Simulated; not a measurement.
# AlPO4, a composed functional: a self-consistent calculation at fixed positions

Program: an electronic-structure code (development build), plane waves with its own PAW datasets. The cell matches entry 1544552 of the Crystallography Open Database, at 0.983 times its volume per atom.

## Input

Lengths are in Å, energies in eV and positions fractional. Keys for the starting density, mixing and convergence are left out.

```yaml
crystal:
  lattice:
    - [3.8166, 0.0, 0.0]
    - [0.0, 2.492027, 0.0]
    - [0.182069, 0.0, 4.009369]
  atoms:
    - { symbol: Al, position: [0.0, 0.0, 0.0] }
    - { symbol: P, position: [0.5, 0.5, 0.5] }
    - { symbol: O, position: [0.69, 0.0, 0.33] }
    - { symbol: O, position: [0.31, 0.0, 0.67] }
    - { symbol: O, position: [0.774, 0.5, 0.814] }
    - { symbol: O, position: [0.226, 0.5, 0.186] }
kpoints:
  mp_grid: { grid: [4, 5, 3], shift: [0, 0, 0] }
magnetization:
  spin_polarized: false
scf:
  occupations: { method: methfessel_paxton, width: 0.2958 }
hamiltonian:
  pseudopotentials: { kind: paw }
  xc:
    exchange: pbe
    correlation: pbe
    exx: { coeff: 0.199, omega: 0.26 }
total_charge: 1
basis:
  ecutwfc: 420
```

## Result

The hybrid ran on the mesh above. Its free energy and density were then corrected to a 5×7×5 mesh, by adding the change that a PBE run showed between the two meshes.

- Free energy: -3575.4519 eV per cell, -595.9086 eV per atom (its zero depends on the PAW datasets)
- Valence electrons: 31
- k-points at the start of the run: 21
- Spin: not polarised

Electrons near each atom are the smooth valence density's integral over a sphere (radii in Å: Al 1.40, P 1.39, O 0.95). The spheres may overlap, only waves up to 11 Å⁻¹ are summed, and the values aren't ionic charges.

| Atom | Electrons |
|---|---|
| Al 1 | 6.80 |
| P 2 | 10.82 |
| O 3 | 6.21 |
| O 4 | 6.21 |
| O 5 | 6.00 |
| O 6 | 6.00 |

Long-wave Fourier components of the smooth valence density, as its integral over the cell times exp(-iG·r), in electrons:

| h k l | d, Å | Re | Im |
|---|---|---|---|
| 0 0 1 | 4.009 | -2.20 | 0.00 |
| 1 0 0 | 3.813 | -3.43 | 0.00 |
| 1 0 1 | 2.828 | 2.84 | 0.00 |
| 1 0 -1 | 2.702 | 4.39 | 0.00 |
| 0 1 0 | 2.492 | -0.58 | 0.00 |
| 0 1 1 | 2.116 | -5.32 | 0.00 |
| 0 1 -1 | 2.116 | -5.32 | 0.00 |
| 1 1 0 | 2.086 | -2.97 | 0.00 |
| 1 -1 0 | 2.086 | -2.97 | 0.00 |
| 0 0 2 | 2.005 | -7.28 | 0.00 |
| 2 0 0 | 1.906 | -9.54 | 0.00 |
| 1 1 1 | 1.870 | 10.1 | 0.00 |
| 1 -1 1 | 1.870 | 10.1 | 0.00 |
| 1 1 -1 | 1.832 | -9.07 | 0.00 |

This state isn't known to be the ground state.
